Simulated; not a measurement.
# O2S2Pr2Cu2, PBE: a self-consistent calculation at fixed positions

Program: an electronic-structure code (development build), plane waves with its own PAW datasets. The cell matches entry 1526831 of the Crystallography Open Database, at 1.028 times its volume per atom.

## Input

Lengths are in Å, energies in eV and positions fractional. Keys for the starting density, mixing and convergence are left out.

```yaml
crystal:
  lattice:
    - [3.978881, 0.0, 0.0]
    - [0.0, 3.978881, 0.0]
    - [0.0, 0.0, 8.518978]
  atoms:
    - { symbol: O, position: [0.75, 0.25, 0.0] }
    - { symbol: O, position: [0.25, 0.75, 0.0] }
    - { symbol: S, position: [0.25, 0.25, 0.6678] }
    - { symbol: S, position: [0.75, 0.75, 0.3322] }
    - { symbol: Pr, position: [0.25, 0.25, 0.14671] }
    - { symbol: Pr, position: [0.75, 0.75, 0.85329] }
    - { symbol: Cu, position: [0.75, 0.25, 0.5] }
    - { symbol: Cu, position: [0.25, 0.75, 0.5] }
kpoints:
  mp_grid: { grid: [5, 5, 2], shift: [0.0, 0.0, 0.0] }
magnetization:
  spin_polarized: false
scf:
  occupations: { method: fermi_dirac }
  lower_state_search: "off"
hamiltonian:
  pseudopotentials: { kind: paw }
  xc: pbe
basis:
  ecutwfc: 420
```

## Result

- Free energy: -30068.0922 eV per cell, -3758.5115 eV per atom (its zero depends on the PAW datasets)
- Energy extrapolated to zero smearing: -30067.6220 eV per cell
- Valence electrons: 88
- k-points at the start of the run: 12
- Spin: not polarised

Electrons near each atom are the smooth valence density's integral over a sphere (radii in Å: O 0.95, S 1.32, Pr 1.40, Cu 1.40). The spheres may overlap, only waves up to 11 Å⁻¹ are summed, and the values aren't ionic charges.

| Atom | Electrons |
|---|---|
| O 1 | 5.69 |
| O 2 | 5.69 |
| S 3 | 5.40 |
| S 4 | 5.40 |
| Pr 5 | 10.49 |
| Pr 6 | 10.49 |
| Cu 7 | 18.51 |
| Cu 8 | 18.51 |

Long-wave Fourier components of the smooth valence density, as its integral over the cell times exp(-iG·r), in electrons:

| h k l | d, Å | Re | Im |
|---|---|---|---|
| 0 0 1 | 8.519 | -16.4 | 0.00 |
| 0 0 2 | 4.260 | 35.0 | 0.00 |
| 0 1 1 | 3.605 | -5.21 | 0.00 |
| 0 1 -1 | 3.605 | 5.21 | 0.00 |
| 1 0 1 | 3.605 | -5.21 | 0.00 |
| 1 0 -1 | 3.605 | 5.21 | 0.00 |
| 0 1 2 | 2.908 | -14.6 | 0.00 |
| 0 1 -2 | 2.908 | 14.6 | 0.00 |
| 1 0 2 | 2.908 | -14.6 | 0.00 |
| 1 0 -2 | 2.908 | 14.6 | 0.00 |
| 0 0 3 | 2.840 | -24.6 | 0.00 |
| 1 1 0 | 2.813 | 22.1 | 0.00 |
| 1 -1 0 | 2.813 | -22.1 | 0.00 |
| 1 1 1 | 2.672 | -22.8 | 0.00 |

This state isn't known to be the ground state.
